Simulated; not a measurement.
# Si2SrPd2, HSE06: a self-consistent calculation at fixed positions

Program: an electronic-structure code (development build), plane waves with its own PAW datasets. The cell matches entry 1538944 of the Crystallography Open Database, at 1.045 times its volume per atom.

## Input

Lengths are in Å, energies in eV and positions fractional. Keys for the starting density, mixing and convergence are left out.

```yaml
crystal:
  lattice:
    - [-2.18706695, 2.18706695, 5.01147871]
    - [2.18706695, -2.18706695, 5.01147871]
    - [2.18706695, 2.18706695, -5.01147871]
  atoms:
    - { symbol: Si, position: [0.375, 0.375, 0.0] }
    - { symbol: Si, position: [0.625, 0.625, 0.0] }
    - { symbol: Sr, position: [0.0, 0.0, 0.0] }
    - { symbol: Pd, position: [0.75, 0.25, 0.5], spin: 1.0 }
    - { symbol: Pd, position: [0.25, 0.75, 0.5], spin: 1.0 }
kpoints:
  mp_grid: { grid: [3, 3, 4], shift: [0, 0, 0] }
magnetization:
  spin_polarized: true
scf:
  occupations: { method: fermi_dirac, width: 0.0652 }
hamiltonian:
  pseudopotentials: { kind: paw }
  xc: hse06
basis:
  ecutwfc: 420
```

## Result

The hybrid ran on the mesh above. Its free energy and density were then corrected to a 5×5×6 mesh, by adding the change that a PBE run showed between the two meshes.

- Free energy: -18773.8286 eV per cell, -3754.7657 eV per atom (its zero depends on the PAW datasets)
- Valence electrons: 54
- k-points at the start of the run: 14
- Spin: collinear, with every site's spin moment under 0.01 μB

Electrons near each atom are the smooth valence density's integral over a sphere (radii in Å: Si 1.40, Sr 1.40, Pd 1.40). The spheres may overlap, only waves up to 11 Å⁻¹ are summed, and the values aren't ionic charges.

| Atom | Electrons |
|---|---|
| Si 1 | 3.39 |
| Si 2 | 3.39 |
| Sr 3 | 8.05 |
| Pd 4 | 17.45 |
| Pd 5 | 17.45 |

Long-wave Fourier components of the smooth valence density, as its integral over the cell times exp(-iG·r), in electrons:

| h k l | d, Å | Re | Im |
|---|---|---|---|
| 1 1 -1 | 5.011 | -23.4 | 0.00 |
| 0 1 0 | 4.009 | 3.40 | 0.00 |
| 0 1 -1 | 4.009 | 3.40 | 0.00 |
| 1 0 0 | 4.009 | 3.40 | 0.00 |
| 1 0 -1 | 4.009 | 3.40 | 0.00 |
| 0 0 1 | 3.093 | -16.9 | 0.00 |
| 1 -1 0 | 3.093 | -16.9 | 0.00 |
| 1 2 -2 | 2.655 | 4.83 | 0.00 |
| 1 2 -1 | 2.655 | 4.83 | 0.00 |
| 2 1 -2 | 2.655 | 4.83 | 0.00 |
| 2 1 -1 | 2.655 | 4.83 | 0.00 |
| 0 2 -1 | 2.632 | 24.7 | 0.00 |
| 1 1 0 | 2.632 | 24.7 | 0.00 |
| 1 1 -2 | 2.632 | 24.7 | 0.00 |

This state isn't known to be the ground state.
